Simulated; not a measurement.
# Ge2Zn2P4, a composed functional: a self-consistent calculation at fixed positions

Program: an electronic-structure code (development build), plane waves with its own PAW datasets. The cell is a slab in vacuum. It was generated, and needn't be a real material.

## Input

Lengths are in Å, energies in eV and positions fractional. Keys for the starting density, mixing and convergence are left out.

```yaml
crystal:
  lattice:
    - [5.279508, 0.0, 0.0]
    - [-0.032872, 5.305674, 0.0]
    - [0.0, 0.0, 21.09218582]
  atoms:
    - { symbol: Ge, position: [0.51689, 0.58966, 0.40886407] }
    - { symbol: Ge, position: [0.596913, 0.126766, 0.53474924] }
    - { symbol: Zn, position: [0.034285, 0.055017, 0.40299285] }
    - { symbol: Zn, position: [0.046343, 0.586303, 0.53915391] }
    - { symbol: P, position: [0.80684, 0.804155, 0.59351928] }
    - { symbol: P, position: [0.822362, 0.315788, 0.45915076] }
    - { symbol: P, position: [0.298348, 0.282044, 0.59700715] }
    - { symbol: P, position: [0.326497, 0.823393, 0.47586774] }
kpoints:
  mp_grid: { grid: [4, 4, 1], shift: [0.5, 0.0, 0.0] }
magnetization:
  spin_polarized: false
scf:
  occupations: { method: cold, width: 0.0892 }
  lower_state_search: "off"
hamiltonian:
  pseudopotentials: { kind: paw }
  xc: { exchange: r2scan, correlation: pbe }
efield:
  axis: 3
  dipole_correction: true
basis:
  ecutwfc: 500
```

## Result

- Free energy: -18286.1229 eV per cell, -2285.7654 eV per atom (its zero depends on the PAW datasets)
- Energy extrapolated to zero smearing: -18286.1218 eV per cell
- Valence electrons: 72
- k-points at the start of the run: 8
- Spin: not polarised

Electrons near each atom are the smooth valence density's integral over a sphere (radii in Å: Ge 1.40, Zn 1.40, P 1.39). The spheres may overlap, only waves up to 11 Å⁻¹ are summed, and the values aren't ionic charges.

| Atom | Electrons |
|---|---|
| Ge 1 | 12.95 |
| Ge 2 | 13.25 |
| Zn 3 | 11.20 |
| Zn 4 | 11.72 |
| P 5 | 4.42 |
| P 6 | 4.83 |
| P 7 | 4.28 |
| P 8 | 4.74 |

Long-wave Fourier components of the smooth valence density, as its integral over the cell times exp(-iG·r), in electrons:

| h k l | d, Å | Re | Im |
|---|---|---|---|
| 0 0 1 | 21.092 | -64.1 | -4.81 |
| 0 0 2 | 10.546 | 43.6 | 6.97 |
| 0 0 3 | 7.031 | -18.5 | -4.81 |
| 0 1 0 | 5.306 | -0.40 | -0.41 |
| 1 0 0 | 5.279 | -1.79 | 2.93 |
| 0 0 4 | 5.273 | -2.73 | -1.74 |
| 0 1 1 | 5.145 | 2.29 | 0.75 |
| 0 1 -1 | 5.145 | -1.36 | 0.56 |
| 1 0 1 | 5.121 | 0.81 | -1.98 |
| 1 0 -1 | 5.121 | 2.59 | -4.02 |
| 0 1 2 | 4.740 | -3.67 | -1.49 |
| 0 1 -2 | 4.740 | 2.53 | -1.09 |
| 1 0 2 | 4.721 | 0.16 | 1.24 |
| 1 0 -2 | 4.721 | -3.11 | 4.99 |

This state isn't known to be the ground state.
